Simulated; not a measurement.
# Ta4Te2, a composed functional: a self-consistent calculation at fixed positions

Program: an electronic-structure code (development build), plane waves with its own PAW datasets. The cell is a known structure type with other elements put in, then strained and with its atoms displaced. It was generated, and needn't be a real material.

## Input

Lengths are in Å, energies in eV and positions fractional. Keys for the starting density, mixing and convergence are left out.

```yaml
crystal:
  lattice:
    - [3.431475, 0.011928, -0.01824]
    - [0.011928, 3.496509, 0.021574]
    - [-0.053136, 0.062849, 10.076901]
  atoms:
    - { symbol: Ta, position: [0.224043, 0.257124, 0.754124] }
    - { symbol: Ta, position: [0.736181, 0.759634, 0.251808] }
    - { symbol: Te, position: [0.260479, 0.249312, 0.373719] }
    - { symbol: Te, position: [0.770758, 0.736794, 0.627137] }
    - { symbol: Ta, position: [0.263576, 0.255495, 0.083126] }
    - { symbol: Ta, position: [0.748516, 0.7755, 0.921742] }
kpoints:
  mp_grid: { grid: [5, 5, 2], shift: [0.0, 0.0, 0.5] }
magnetization:
  spin_polarized: false
scf:
  occupations: { method: fermi_dirac }
  lower_state_search: "off"
hamiltonian:
  pseudopotentials: { kind: paw }
  xc:
    exchange: { pbe: { weight: 1.0, kappa: 0.476, mu: 0.1156 } }
    correlation: lda
basis:
  ecutwfc: 420
```

## Result

- Free energy: -53320.1729 eV per cell, -8886.6955 eV per atom (its zero depends on the PAW datasets)
- Energy extrapolated to zero smearing: -53320.1300 eV per cell
- Valence electrons: 84
- k-points at the start of the run: 25
- Spin: not polarised

Electrons near each atom are the smooth valence density's integral over a sphere (radii in Å: Ta 1.40, Te 1.40). The spheres may overlap, only waves up to 11 Å⁻¹ are summed, and the values aren't ionic charges.

| Atom | Electrons |
|---|---|
| Ta 1 | 11.38 |
| Ta 2 | 11.39 |
| Te 3 | 14.47 |
| Te 4 | 14.45 |
| Ta 5 | 11.20 |
| Ta 6 | 11.20 |

Long-wave Fourier components of the smooth valence density, as its integral over the cell times exp(-iG·r), in electrons:

| h k l | d, Å | Re | Im |
|---|---|---|---|
| 0 0 1 | 10.076 | 0.35 | -0.27 |
| 0 0 2 | 5.038 | -9.90 | 0.42 |
| 0 1 0 | 3.496 | 0.27 | -0.14 |
| 1 0 0 | 3.431 | 0.54 | 0.04 |
| 0 0 3 | 3.359 | 15.3 | -0.13 |
| 0 1 1 | 3.316 | -5.52 | -0.94 |
| 0 1 -1 | 3.290 | 8.22 | 0.57 |
| 1 0 -1 | 3.259 | 5.92 | -3.63 |
| 1 0 1 | 3.238 | -7.90 | 3.50 |
| 0 1 2 | 2.889 | 8.30 | 2.00 |
| 0 1 -2 | 2.856 | -7.50 | -1.62 |
| 1 0 -2 | 2.850 | -8.55 | 1.46 |
| 1 0 2 | 2.822 | 6.91 | -1.13 |
| 0 0 4 | 2.519 | -10.2 | -0.31 |

This state isn't known to be the ground state.
